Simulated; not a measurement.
# Si4Os4Nd2, PBE: a self-consistent calculation at fixed positions

Program: an electronic-structure code (development build), plane waves with its own PAW datasets. The cell is strained, with displaced atoms. It was generated, and needn't be a real material.

## Input

Lengths are in Å, energies in eV and positions fractional. Keys for the starting density, mixing and convergence are left out.

```yaml
crystal:
  lattice:
    - [-2.270191, 6.132508, 4.943692]
    - [4.196102, -0.064405, -0.06367]
    - [2.14138, 2.038403, -4.99069]
  atoms:
    - { symbol: Si, position: [0.196424, 0.411986, 0.432031] }
    - { symbol: Si, position: [0.694769, 0.370714, 0.962461] }
    - { symbol: Si, position: [0.313482, 0.634777, 0.049605] }
    - { symbol: Si, position: [0.790851, 0.632505, 0.574008] }
    - { symbol: Os, position: [0.368936, 0.226776, 0.867151] }
    - { symbol: Os, position: [0.878631, 0.256377, 0.374047] }
    - { symbol: Os, position: [0.106824, 0.759109, 0.607083] }
    - { symbol: Os, position: [0.625086, 0.743224, 0.130958] }
    - { symbol: Nd, position: [0.998522, 0.980859, 0.00804] }
    - { symbol: Nd, position: [0.490309, 0.991683, 0.486403] }
kpoints:
  mp_grid: { grid: [3, 5, 4], shift: [0.5, 0.5, 0.0] }
magnetization:
  spin_polarized: false
scf:
  occupations: { method: fermi_dirac }
  lower_state_search: "off"
hamiltonian:
  pseudopotentials: { kind: paw }
  xc: pbe
basis:
  ecutwfc: 420
```

## Result

- Free energy: -62746.5391 eV per cell, -6274.6539 eV per atom (its zero depends on the PAW datasets)
- Energy extrapolated to zero smearing: -62746.0224 eV per cell
- Valence electrons: 108
- k-points at the start of the run: 31
- Spin: not polarised

Electrons near each atom are the smooth valence density's integral over a sphere (radii in Å: Si 1.40, Os 1.40, Nd 1.40). The spheres may overlap, only waves up to 11 Å⁻¹ are summed, and the values aren't ionic charges.

| Atom | Electrons |
|---|---|
| Si 1 | 4.04 |
| Si 2 | 4.20 |
| Si 3 | 4.11 |
| Si 4 | 3.96 |
| Os 5 | 15.11 |
| Os 6 | 15.12 |
| Os 7 | 15.02 |
| Os 8 | 15.14 |
| Nd 9 | 11.58 |
| Nd 10 | 11.57 |

Long-wave Fourier components of the smooth valence density, as its integral over the cell times exp(-iG·r), in electrons:

| h k l | d, Å | Re | Im |
|---|---|---|---|
| 1 0 0 | 7.517 | 1.28 | 0.14 |
| 0 0 1 | 5.161 | -1.39 | -2.60 |
| 1 0 -1 | 4.945 | -30.8 | 0.43 |
| 1 -1 -1 | 3.904 | 9.64 | -1.75 |
| 0 1 0 | 3.819 | 12.9 | 2.03 |
| 1 0 1 | 3.791 | 10.8 | 0.73 |
| 2 0 0 | 3.759 | 13.2 | 1.34 |
| 1 -1 0 | 3.697 | 0.49 | -3.22 |
| 0 1 1 | 3.643 | 1.96 | 0.83 |
| 2 0 -1 | 3.544 | -0.84 | 0.60 |
| 2 -1 -1 | 3.310 | -0.27 | 1.03 |
| 1 1 0 | 3.172 | -1.44 | -1.50 |
| 2 -1 0 | 2.973 | -18.7 | -1.28 |
| 1 1 1 | 2.881 | -18.5 | -1.81 |

This state isn't known to be the ground state.
